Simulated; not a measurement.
# TeO2Sb2, a composed functional: a self-consistent calculation at fixed positions

Program: an electronic-structure code (development build), plane waves with its own PAW datasets. The cell is a known structure type with other elements put in, at an estimated volume. It was generated, and needn't be a real material.

## Input

Lengths are in Å, energies in eV and positions fractional. Keys for the starting density, mixing and convergence are left out.

```yaml
crystal:
  lattice:
    - [0.0, 3.982236, 0.0]
    - [3.982236, 0.0, 0.0]
    - [1.991118, 1.991118, -6.32429]
  atoms:
    - { symbol: Te, position: [0.0, 0.0, 0.0] }
    - { symbol: O, position: [0.25, 0.75, 0.5] }
    - { symbol: O, position: [0.75, 0.25, 0.5] }
    - { symbol: Sb, position: [0.34175, 0.34175, 0.3165] }
    - { symbol: Sb, position: [0.65825, 0.65825, 0.6835] }
kpoints:
  mp_grid: { grid: [3, 3, 2], shift: [0, 0, 0] }
magnetization:
  spin_polarized: false
scf:
  occupations: { method: fermi_dirac }
hamiltonian:
  pseudopotentials: { kind: paw }
  xc: { preset: r2scan0, exx: 0.23 }
basis:
  ecutwfc: 500
```

## Result

The hybrid ran on the mesh above. Its free energy and density were then corrected to a 5×5×3 mesh, by adding the change that an r2SCAN run showed between the two meshes.

- Free energy: -21127.2123 eV per cell, -4225.4425 eV per atom (its zero depends on the PAW datasets)
- Valence electrons: 58
- k-points at the start of the run: 8
- Spin: not polarised

Electrons near each atom are the smooth valence density's integral over a sphere (radii in Å: Te 1.40, O 0.95, Sb 1.40). The spheres may overlap, only waves up to 11 Å⁻¹ are summed, and the values aren't ionic charges.

| Atom | Electrons |
|---|---|
| Te 1 | 14.11 |
| O 2 | 5.67 |
| O 3 | 5.67 |
| Sb 4 | 12.71 |
| Sb 5 | 12.71 |

Long-wave Fourier components of the smooth valence density, as its integral over the cell times exp(-iG·r), in electrons:

| h k l | d, Å | Re | Im |
|---|---|---|---|
| 0 0 1 | 6.324 | -7.56 | 0.00 |
| 0 1 0 | 3.798 | 0.03 | 0.00 |
| 0 1 1 | 3.798 | 0.03 | 0.00 |
| 1 0 0 | 3.798 | 0.03 | 0.00 |
| 1 0 1 | 3.798 | 0.03 | 0.00 |
| 0 0 2 | 3.162 | 6.76 | 0.00 |
| 0 1 2 | 2.895 | 25.9 | 0.00 |
| 0 1 -1 | 2.895 | 25.8 | 0.00 |
| 1 0 2 | 2.895 | 25.9 | 0.00 |
| 1 0 -1 | 2.895 | 25.8 | 0.00 |
| 1 1 1 | 2.816 | 16.8 | 0.00 |
| 1 -1 0 | 2.816 | 16.8 | 0.00 |
| 1 1 0 | 2.572 | 9.94 | 0.00 |
| 1 1 2 | 2.572 | 9.94 | 0.00 |

This state isn't known to be the ground state.
